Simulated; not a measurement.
# Nd4Cr4As4O4, a composed functional: a self-consistent calculation at fixed positions

Program: an electronic-structure code (development build), plane waves with its own PAW datasets. The cell is a slab in vacuum. It was generated, and needn't be a real material.

## Input

Lengths are in Å, energies in eV and positions fractional. Keys for the starting density, mixing and convergence are left out.

```yaml
crystal:
  lattice:
    - [5.55721, 0.0, 0.0]
    - [-2.69644, 9.284221, 0.0]
    - [0.0, 0.0, 21.93483561]
  atoms:
    - { symbol: Nd, position: [0.282747, 0.12292, 0.40097112] }
    - { symbol: Nd, position: [0.718862, 0.059121, 0.51993102] }
    - { symbol: Nd, position: [0.106293, 0.806052, 0.48656054] }
    - { symbol: Nd, position: [0.593074, 0.704868, 0.60322666] }
    - { symbol: Cr, position: [0.694312, 0.418279, 0.51300779] }
    - { symbol: Cr, position: [0.231142, 0.503982, 0.38751145] }
    - { symbol: Cr, position: [0.171458, 0.424375, 0.50991351] }
    - { symbol: Cr, position: [0.667939, 0.348391, 0.61248855] }
    - { symbol: As, position: [0.494911, 0.579197, 0.45602698] }
    - { symbol: As, position: [0.999773, 0.553561, 0.59712115] }
    - { symbol: As, position: [0.881639, 0.316852, 0.42044203] }
    - { symbol: As, position: [0.31963, 0.231285, 0.54019794] }
    - { symbol: O, position: [0.443696, 0.926307, 0.43458623] }
    - { symbol: O, position: [0.919374, 0.864526, 0.55990601] }
    - { symbol: O, position: [0.993564, 0.958041, 0.43883338] }
    - { symbol: O, position: [0.429614, 0.868032, 0.54673513] }
kpoints:
  mp_grid: { grid: [4, 2, 1], shift: [0.0, 0.0, 0.0] }
magnetization:
  spin_polarized: false
scf:
  occupations: { method: fermi_dirac, width: 0.0779 }
  lower_state_search: "off"
hamiltonian:
  pseudopotentials: { kind: paw }
  xc:
    exchange: { pbe: { weight: 1.0, kappa: 0.953, mu: 0.136 } }
    correlation: pbe
efield:
  axis: 3
  dipole_correction: true
basis:
  ecutwfc: 420
```

## Result

- Free energy: -63855.2247 eV per cell, -3990.9515 eV per atom (its zero depends on the PAW datasets)
- Energy extrapolated to zero smearing: -63854.2579 eV per cell
- Valence electrons: 196
- k-points at the start of the run: 6
- Spin: not polarised

Electrons near each atom are the smooth valence density's integral over a sphere (radii in Å: Nd 1.40, Cr 1.40, As 1.40, O 0.95). The spheres may overlap, only waves up to 11 Å⁻¹ are summed, and the values aren't ionic charges.

| Atom | Electrons |
|---|---|
| Nd 1 | 11.62 |
| Nd 2 | 11.52 |
| Nd 3 | 11.96 |
| Nd 4 | 11.55 |
| Cr 5 | 13.55 |
| Cr 6 | 13.44 |
| Cr 7 | 13.50 |
| Cr 8 | 13.30 |
| As 9 | 14.49 |
| As 10 | 14.18 |
| As 11 | 14.12 |
| As 12 | 14.24 |
| O 13 | 5.53 |
| O 14 | 5.64 |
| O 15 | 5.69 |
| O 16 | 5.66 |

Long-wave Fourier components of the smooth valence density, as the integral over the cell of the density times exp(-iG·r), in electrons:

| h k l | d, Å | Re | Im |
|---|---|---|---|
| 0 0 1 | 21.935 | -175 | 3.19 |
| 0 0 2 | 10.967 | 120 | -4.81 |
| 0 1 0 | 9.284 | -34.3 | -15.4 |
| 0 1 1 | 8.550 | 20.6 | 6.41 |
| 0 1 -1 | 8.550 | 35.1 | 20.4 |
| 0 0 3 | 7.312 | -54.4 | 4.42 |
| 0 1 2 | 7.086 | -1.35 | 1.88 |
| 0 1 -2 | 7.086 | -22.5 | -18.9 |
| 0 1 3 | 5.744 | -12.7 | -5.26 |
| 0 1 -3 | 5.744 | 2.71 | 11.5 |
| 0 0 4 | 5.484 | 1.56 | -3.06 |
| 1 0 0 | 5.337 | -3.19 | -6.20 |
| 1 -1 0 | 5.311 | -6.35 | -1.99 |
| 1 0 1 | 5.185 | -16.6 | 1.74 |

This state isn't known to be the ground state. Spin polarisation was switched off, and a magnetic state may lie much lower.
